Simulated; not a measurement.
# Ho5Sm, revPBE: a self-consistent calculation at fixed positions

Program: an electronic-structure code (development build), plane waves with its own PAW datasets. The cell is a known structure type with other elements put in, at an estimated volume. It was generated, and needn't be a real material.

## Input

Lengths are in Å, energies in eV and positions fractional. Keys for the starting density, mixing and convergence are left out.

```yaml
crystal:
  lattice:
    - [6.183222, 0.0, 0.0]
    - [-3.091611, 5.354831, 0.0]
    - [0.0, 0.0, 4.974717]
  atoms:
    - { symbol: Ho, position: [0.3333, 0.6667, 0.0] }
    - { symbol: Ho, position: [0.6666, 0.3333, 0.0] }
    - { symbol: Sm, position: [0.0, 0.0, 0.0] }
    - { symbol: Ho, position: [0.5, 0.0, 0.5] }
    - { symbol: Ho, position: [0.5, 0.5, 0.5] }
    - { symbol: Ho, position: [0.0, 0.5, 0.5] }
kpoints:
  mp_grid: { grid: [4, 4, 4], shift: [0.0, 0.0, 0.0] }
magnetization:
  spin_polarized: false
scf:
  occupations: { method: fermi_dirac, width: 0.0713 }
  lower_state_search: "off"
hamiltonian:
  pseudopotentials: { kind: paw }
  xc: revpbe
basis:
  ecutwfc: 420
```

## Result

- Free energy: -64869.8896 eV per cell, -10811.6483 eV per atom (its zero depends on the PAW datasets)
- Energy extrapolated to zero smearing: -64868.8035 eV per cell
- Valence electrons: 121
- k-points at the start of the run: 21
- Spin: not polarised

Electrons near each atom are the smooth valence density's integral over a sphere (radii in Å: Ho 1.40, Sm 1.40). The spheres may overlap, only waves up to 11 Å⁻¹ are summed, and the values aren't ionic charges.

| Atom | Electrons |
|---|---|
| Ho 1 | 19.22 |
| Ho 2 | 19.22 |
| Sm 3 | 13.62 |
| Ho 4 | 19.24 |
| Ho 5 | 19.24 |
| Ho 6 | 19.24 |

Long-wave Fourier components of the smooth valence density, as its integral over the cell times exp(-iG·r), in electrons:

| h k l | d, Å | Re | Im |
|---|---|---|---|
| 0 1 0 | 5.355 | -23.0 | 0.00 |
| 1 0 0 | 5.355 | -23.0 | -0.01 |
| 1 -1 0 | 5.355 | -23.0 | -0.01 |
| 0 0 1 | 4.975 | -5.14 | 0.00 |
| 0 1 1 | 3.645 | 10.2 | 0.00 |
| 0 1 -1 | 3.645 | 10.2 | 0.00 |
| 1 0 1 | 3.645 | 10.2 | 0.00 |
| 1 0 -1 | 3.645 | 10.2 | 0.00 |
| 1 -1 1 | 3.645 | 10.2 | 0.00 |
| 1 -1 -1 | 3.645 | 10.2 | 0.00 |
| 1 1 0 | 3.092 | 22.9 | 0.01 |
| 1 -2 0 | 3.092 | 22.9 | 0.01 |
| 2 -1 0 | 3.092 | 22.9 | 0.02 |
| 0 2 0 | 2.677 | 32.6 | 0.00 |

This state isn't known to be the ground state.
